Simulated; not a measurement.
# Ni5Hf, a composed functional: a self-consistent calculation at fixed positions

Program: an electronic-structure code (development build), plane waves with its own PAW datasets. The cell is a known structure type with other elements put in, at an estimated volume. It was generated, and needn't be a real material.

## Input

Lengths are in Å, energies in eV and positions fractional. Keys for the starting density, mixing and convergence are left out.

```yaml
crystal:
  lattice:
    - [4.719999, 0.0, 0.0]
    - [-2.36, 4.08764, 0.0]
    - [0.0, 0.0, 3.911863]
  atoms:
    - { symbol: Ni, position: [0.5, 0.0, 0.5], spin: 2.0 }
    - { symbol: Ni, position: [0.5, 0.5, 0.5], spin: -2.0 }
    - { symbol: Ni, position: [0.0, 0.5, 0.5], spin: 2.0 }
    - { symbol: Hf, position: [0.0, 0.0, 0.0] }
    - { symbol: Ni, position: [0.3333, 0.6667, 0.0], spin: -2.0 }
    - { symbol: Ni, position: [0.6666, 0.3333, 0.0], spin: 2.0 }
kpoints:
  mp_grid: { grid: [5, 5, 5], shift: [0, 0, 0] }
magnetization:
  spin_polarized: true
scf:
  occupations: { method: cold, width: 0.0225 }
hamiltonian:
  pseudopotentials: { kind: paw }
  xc:
    exchange: pbe
    correlation: pbe
    exx: { coeff: 0.13, omega: 0.168 }
basis:
  ecutwfc: 420
```

## Result

- Free energy: -44915.9139 eV per cell, -7485.9857 eV per atom (its zero depends on the PAW datasets)
- Energy extrapolated to zero smearing: -44915.9141 eV per cell
- Valence electrons: 116
- k-points at the start of the run: 39
- Spin: collinear
- Total spin moment of the cell: about 1.6 μB

Electrons near each atom are the smooth valence density's integral over a sphere (radii in Å: Ni 1.38, Hf 1.40). The spheres may overlap, only waves up to 11 Å⁻¹ are summed, and the values aren't ionic charges. The spin moments are the program's own, from other spheres that don't overlap.

| Atom | Electrons | Spin moment, μB |
|---|---|---|
| Ni 1 | 17.98 | 0.50 |
| Ni 2 | 17.98 | 0.50 |
| Ni 3 | 17.98 | 0.50 |
| Hf 4 | 23.81 | -0.10 |
| Ni 5 | 18.05 | 0.33 |
| Ni 6 | 18.05 | 0.33 |

Long-wave Fourier components of the smooth valence density, as its integral over the cell times exp(-iG·r), in electrons:

| h k l | d, Å | Re | Im |
|---|---|---|---|
| 0 1 0 | 4.088 | -10.3 | 0.00 |
| 1 -1 0 | 4.088 | -10.3 | 0.00 |
| 1 0 0 | 4.088 | -10.3 | 0.00 |
| 0 0 1 | 3.912 | 4.93 | 0.00 |
| 0 1 1 | 2.826 | 16.6 | 0.00 |
| 0 1 -1 | 2.826 | 16.6 | 0.00 |
| 1 -1 1 | 2.826 | 16.6 | 0.00 |
| 1 -1 -1 | 2.826 | 16.6 | 0.00 |
| 1 0 1 | 2.826 | 16.6 | 0.00 |
| 1 0 -1 | 2.826 | 16.6 | 0.00 |
| 1 -2 0 | 2.360 | 26.1 | 0.01 |
| 1 1 0 | 2.360 | 26.1 | 0.01 |
| 2 -1 0 | 2.360 | 26.1 | 0.01 |
| 0 2 0 | 2.044 | 33.6 | 0.00 |

This state isn't known to be the ground state.
